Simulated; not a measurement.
# Na8Br8, PBE: a self-consistent calculation at fixed positions

Program: an electronic-structure code (development build), plane waves with its own PAW datasets. The cell is a slab in vacuum. It was generated, and needn't be a real material.

## Input

Lengths are in Å, energies in eV and positions fractional. Keys for the starting density, mixing and convergence are left out.

```yaml
crystal:
  lattice:
    - [4.218664, 0.0, 0.0]
    - [0.041849, -5.977461, 0.0]
    - [0.0, 0.0, 33.01842033]
  atoms:
    - { symbol: Na, position: [0.262151, 0.247302, 0.2768194] }
    - { symbol: Na, position: [0.744346, 0.771852, 0.34130706] }
    - { symbol: Na, position: [0.239031, 0.259094, 0.40671268] }
    - { symbol: Na, position: [0.741574, 0.774212, 0.47145993] }
    - { symbol: Na, position: [0.234576, 0.262485, 0.5314341] }
    - { symbol: Na, position: [0.737172, 0.777658, 0.5954017] }
    - { symbol: Na, position: [0.260594, 0.284306, 0.65903157] }
    - { symbol: Na, position: [0.744317, 0.776147, 0.71906143] }
    - { symbol: Br, position: [0.249048, 0.760366, 0.28076342] }
    - { symbol: Br, position: [0.76469, 0.254605, 0.34198071] }
    - { symbol: Br, position: [0.257656, 0.766874, 0.40285399] }
    - { symbol: Br, position: [0.745296, 0.261602, 0.46955752] }
    - { symbol: Br, position: [0.235508, 0.756982, 0.53117901] }
    - { symbol: Br, position: [0.728687, 0.280142, 0.59260827] }
    - { symbol: Br, position: [0.265981, 0.784834, 0.65800402] }
    - { symbol: Br, position: [0.738439, 0.293106, 0.72318061] }
kpoints:
  mp_grid: { grid: [4, 3, 1], shift: [0.0, 0.0, 0.0] }
magnetization:
  spin_polarized: false
scf:
  occupations: { method: fermi_dirac }
hamiltonian:
  pseudopotentials: { kind: paw }
  xc: pbe
basis:
  ecutwfc: 420
```

## Result

- Free energy: -34181.0620 eV per cell, -2136.3164 eV per atom (its zero depends on the PAW datasets)
- Energy extrapolated to zero smearing: -34181.0620 eV per cell
- Valence electrons: 128
- k-points at the start of the run: 7
- Spin: not polarised

Electrons near each atom are the smooth valence density's integral over a sphere (radii in Å: Na 1.40, Br 1.40). The spheres may overlap, only waves up to 11 Å⁻¹ are summed, and the values aren't ionic charges.

| Atom | Electrons |
|---|---|
| Na 1 | 8.16 |
| Na 2 | 8.26 |
| Na 3 | 8.22 |
| Na 4 | 8.23 |
| Na 5 | 8.25 |
| Na 6 | 8.23 |
| Na 7 | 8.22 |
| Na 8 | 8.18 |
| Br 9 | 6.10 |
| Br 10 | 6.12 |
| Br 11 | 6.12 |
| Br 12 | 6.13 |
| Br 13 | 6.13 |
| Br 14 | 6.13 |
| Br 15 | 6.13 |
| Br 16 | 6.09 |

Long-wave Fourier components of the smooth valence density, as its integral over the cell times exp(-iG·r), in electrons:

| h k l | d, Å | Re | Im |
|---|---|---|---|
| 0 0 1 | 33.018 | -80.7 | 0.11 |
| 0 0 2 | 16.509 | -1.32 | -0.34 |
| 0 0 3 | 11.006 | 26.8 | 0.55 |
| 0 0 4 | 8.255 | 2.40 | -0.56 |
| 0 0 5 | 6.604 | -18.3 | 0.63 |
| 0 1 0 | 5.978 | 1.58 | -0.01 |
| 0 1 1 | 5.882 | -3.22 | -2.24 |
| 0 1 -1 | 5.882 | 0.96 | 1.97 |
| 0 1 2 | 5.620 | 0.45 | 1.43 |
| 0 1 -2 | 5.620 | -0.18 | -2.01 |
| 0 0 6 | 5.503 | -0.03 | -0.99 |
| 0 1 3 | 5.253 | 2.52 | 1.52 |
| 0 1 -3 | 5.253 | -1.55 | 1.38 |
| 0 1 4 | 4.841 | 0.55 | -1.97 |

This state isn't known to be the ground state.
